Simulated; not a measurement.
# LuFe2O4Pd, PBE +U: a self-consistent calculation at fixed positions

Program: an electronic-structure code (development build), plane waves with its own PAW datasets. The cell is a crystal's, with a point defect. It was generated, and needn't be a real material.

## Input

Lengths are in Å, energies in eV and positions fractional. Keys for the starting density, mixing and convergence are left out.

```yaml
crystal:
  lattice:
    - [3.576021, -0.017895, -0.034746]
    - [-1.803508, 3.253903, 0.093598]
    - [-0.074768, -1.947729, 8.779776]
  atoms:
    - { symbol: Lu, position: [0.074914, 0.023608, 0.001427] }
    - { symbol: Fe, position: [0.183031, 0.421188, 0.662242], spin: 4.0 }
    - { symbol: Fe, position: [0.827999, 0.589465, 0.339618], spin: -4.0 }
    - { symbol: O, position: [0.116678, 0.251113, 0.376093] }
    - { symbol: O, position: [0.904723, 0.765588, 0.634818] }
    - { symbol: O, position: [0.251993, 0.554942, 0.86983] }
    - { symbol: O, position: [0.671531, 0.367511, 0.119429] }
    - { symbol: Pd, position: [0.4873, 0.920404, 0.43724], spin: 1.0 }
kpoints:
  mp_grid: { grid: [6, 6, 2], shift: [0.5, 0.0, 0.0] }
magnetization:
  spin_polarized: true
scf:
  occupations: { method: gaussian, width: 0.0279 }
hamiltonian:
  pseudopotentials: { kind: paw }
  xc: pbe
  hubbard:
    projectors: all-electron-ortho-atomic
    sites: [{ species: Fe, l: d, u_eff: 2.14 }]
total_charge: -1
basis:
  ecutwfc: 420
```

## Result

- Free energy: -32919.2923 eV per cell, -4114.9115 eV per atom (its zero depends on the PAW datasets)
- Energy extrapolated to zero smearing: -32919.2920 eV per cell
- Valence electrons: 100
- k-points at the start of the run: 36
- Spin: collinear
- Total spin moment of the cell: about -0.1 μB

Electrons near each atom are the smooth valence density's integral over a sphere (radii in Å: Lu 1.40, Fe 1.40, O 0.95, Pd 1.40). The spheres may overlap, only waves up to 11 Å⁻¹ are summed, and the values aren't ionic charges. The spin moments are the program's own, from other spheres that don't overlap.

| Atom | Electrons | Spin moment, μB |
|---|---|---|
| Lu 1 | 23.04 | 0.00 |
| Fe 2 | 15.80 | 3.05 |
| Fe 3 | 16.43 | -3.01 |
| O 4 | 5.72 | -0.15 |
| O 5 | 5.64 | 0.15 |
| O 6 | 5.75 | 0.04 |
| O 7 | 5.75 | -0.04 |
| Pd 8 | 17.98 | -0.36 |

Long-wave Fourier components of the smooth valence density, as its integral over the cell times exp(-iG·r), in electrons:

| h k l | d, Å | Re | Im |
|---|---|---|---|
| 0 0 1 | 8.822 | -8.07 | -6.11 |
| 0 0 2 | 4.411 | 18.3 | 10.2 |
| 0 1 -1 | 3.200 | 10.7 | -4.35 |
| 0 1 0 | 3.184 | 0.87 | 2.17 |
| 1 -1 0 | 3.136 | 10.3 | -0.79 |
| 1 0 0 | 3.100 | 18.7 | -10.2 |
| 1 0 -1 | 3.031 | -4.47 | -12.4 |
| 1 -1 1 | 3.031 | 0.58 | -5.96 |
| 0 0 3 | 2.941 | 35.6 | -12.8 |
| 1 -1 -1 | 2.884 | 36.9 | -13.6 |
| 0 1 -2 | 2.858 | 41.9 | -5.08 |
| 1 0 1 | 2.828 | 32.0 | -0.99 |
| 0 1 1 | 2.825 | 14.1 | -14.0 |
| 1 0 -2 | 2.680 | 5.88 | -1.76 |

This state isn't known to be the ground state.
